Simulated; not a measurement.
# Cu4MgAl, HSE06: a self-consistent calculation at fixed positions

Program: an electronic-structure code (development build), plane waves with its own PAW datasets. The cell is a known structure type with other elements put in, then strained and with its atoms displaced. It was generated, and needn't be a real material.

## Input

Lengths are in Å, energies in eV and positions fractional. Keys for the starting density, mixing and convergence are left out.

```yaml
crystal:
  lattice:
    - [0.114079, 3.452347, 3.30216]
    - [3.44517, 0.043467, 3.372772]
    - [3.417734, 3.495522, 0.070903]
  atoms:
    - { symbol: Cu, position: [0.622657, 0.600811, 0.658601] }
    - { symbol: Cu, position: [0.117332, 0.596012, 0.666396] }
    - { symbol: Cu, position: [0.65766, 0.57212, 0.095579] }
    - { symbol: Cu, position: [0.612328, 0.115399, 0.633251] }
    - { symbol: Mg, position: [0.047752, 0.993586, 0.940606] }
    - { symbol: Al, position: [0.283354, 0.262778, 0.260669] }
kpoints:
  mp_grid: { grid: [3, 3, 3], shift: [0, 0, 0] }
magnetization:
  spin_polarized: false
scf:
  occupations: { method: fermi_dirac }
hamiltonian:
  pseudopotentials: { kind: paw }
  xc: hse06
basis:
  ecutwfc: 420
```

## Result

The hybrid ran on the mesh above. Its free energy and density were then corrected to a 5×5×5 mesh, by adding the change that a PBE run showed between the two meshes.

- Free energy: -28957.8741 eV per cell, -4826.3123 eV per atom (its zero depends on the PAW datasets)
- Valence electrons: 89
- k-points at the start of the run: 14
- Spin: not polarised

Electrons near each atom are the smooth valence density's integral over a sphere (radii in Å: Cu 1.40, Mg 1.40, Al 1.40). The spheres may overlap, only waves up to 11 Å⁻¹ are summed, and the values aren't ionic charges.

| Atom | Electrons |
|---|---|
| Cu 1 | 19.10 |
| Cu 2 | 19.22 |
| Cu 3 | 19.31 |
| Cu 4 | 18.98 |
| Mg 5 | 9.30 |
| Al 6 | 2.14 |

Long-wave Fourier components of the smooth valence density, as its integral over the cell times exp(-iG·r), in electrons:

| h k l | d, Å | Re | Im |
|---|---|---|---|
| 1 1 1 | 3.985 | -9.29 | -25.1 |
| 0 1 0 | 3.919 | -20.9 | 14.3 |
| 0 0 1 | 3.871 | -7.03 | 32.1 |
| 1 0 0 | 3.808 | -13.3 | 20.8 |
| 1 0 1 | 3.451 | 7.72 | 0.76 |
| 0 1 1 | 3.371 | -3.80 | 1.23 |
| 1 1 0 | 3.300 | 5.33 | -1.92 |
| 1 1 2 | 2.443 | 7.20 | -3.23 |
| 1 2 1 | 2.410 | 3.79 | 7.41 |
| 0 1 -1 | 2.386 | 4.14 | 4.72 |
| 2 1 1 | 2.384 | 5.99 | 2.48 |
| 1 -1 0 | 2.382 | 4.18 | -9.03 |
| 1 0 -1 | 2.310 | 5.91 | 1.58 |
| 2 1 2 | 2.091 | 19.2 | -17.2 |

This state isn't known to be the ground state.
